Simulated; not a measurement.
# AlY3, a composed functional: a self-consistent calculation at fixed positions

Program: an electronic-structure code (development build), plane waves with its own PAW datasets. The cell is a known structure type with other elements put in, then strained and with its atoms displaced. It was generated, and needn't be a real material.

## Input

Lengths are in Å, energies in eV and positions fractional. Keys for the starting density, mixing and convergence are left out.

```yaml
crystal:
  lattice:
    - [4.871365, 0.047883, -0.052897]
    - [0.047883, 4.856941, -0.023185]
    - [-0.052897, -0.023185, 5.105007]
  atoms:
    - { symbol: Al, position: [0.00036, 0.99302, 0.982904] }
    - { symbol: "Y", position: [0.033325, 0.502758, 0.526684] }
    - { symbol: "Y", position: [0.496967, 0.022774, 0.483786] }
    - { symbol: "Y", position: [0.475207, 0.484147, 0.013151] }
kpoints:
  mp_grid: { grid: [4, 4, 4], shift: [0.0, 0.0, 0.0] }
magnetization:
  spin_polarized: false
scf:
  occupations: { method: fermi_dirac }
  lower_state_search: "off"
hamiltonian:
  pseudopotentials: { kind: paw }
  xc: { exchange: { rpbe: 0.85, pbe: 0.15 }, correlation: pbe }
basis:
  ecutwfc: 420
```

## Result

- Free energy: -12103.7311 eV per cell, -3025.9328 eV per atom (its zero depends on the PAW datasets)
- Energy extrapolated to zero smearing: -12103.6519 eV per cell
- Valence electrons: 36
- k-points at the start of the run: 36
- Spin: not polarised

Electrons near each atom are the smooth valence density's integral over a sphere (radii in Å: Al 1.40, Y 1.40). The spheres may overlap, only waves up to 11 Å⁻¹ are summed, and the values aren't ionic charges.

| Atom | Electrons |
|---|---|
| Al 1 | 1.80 |
| Y 2 | 8.86 |
| Y 3 | 8.86 |
| Y 4 | 8.85 |

Long-wave Fourier components of the smooth valence density, as its integral over the cell times exp(-iG·r), in electrons:

| h k l | d, Å | Re | Im |
|---|---|---|---|
| 0 0 1 | 5.104 | -6.23 | 0.06 |
| 1 0 0 | 4.870 | -6.32 | -3.08 |
| 0 1 0 | 4.856 | -6.28 | -1.73 |
| 1 0 -1 | 3.561 | -5.08 | -1.81 |
| 0 1 -1 | 3.534 | -5.00 | 1.24 |
| 0 1 1 | 3.502 | -5.30 | -0.82 |
| 1 0 1 | 3.487 | -4.77 | 2.61 |
| 1 1 0 | 3.473 | -5.18 | 3.68 |
| 1 -1 0 | 3.405 | -4.91 | 0.47 |
| 1 1 -1 | 2.900 | 14.9 | 0.21 |
| 1 -1 -1 | 2.844 | 14.8 | 0.79 |
| 1 1 1 | 2.843 | 14.4 | -1.11 |
| 1 -1 1 | 2.822 | 14.2 | -0.55 |
| 0 0 2 | 2.552 | 12.5 | -1.21 |

This state isn't known to be the ground state.
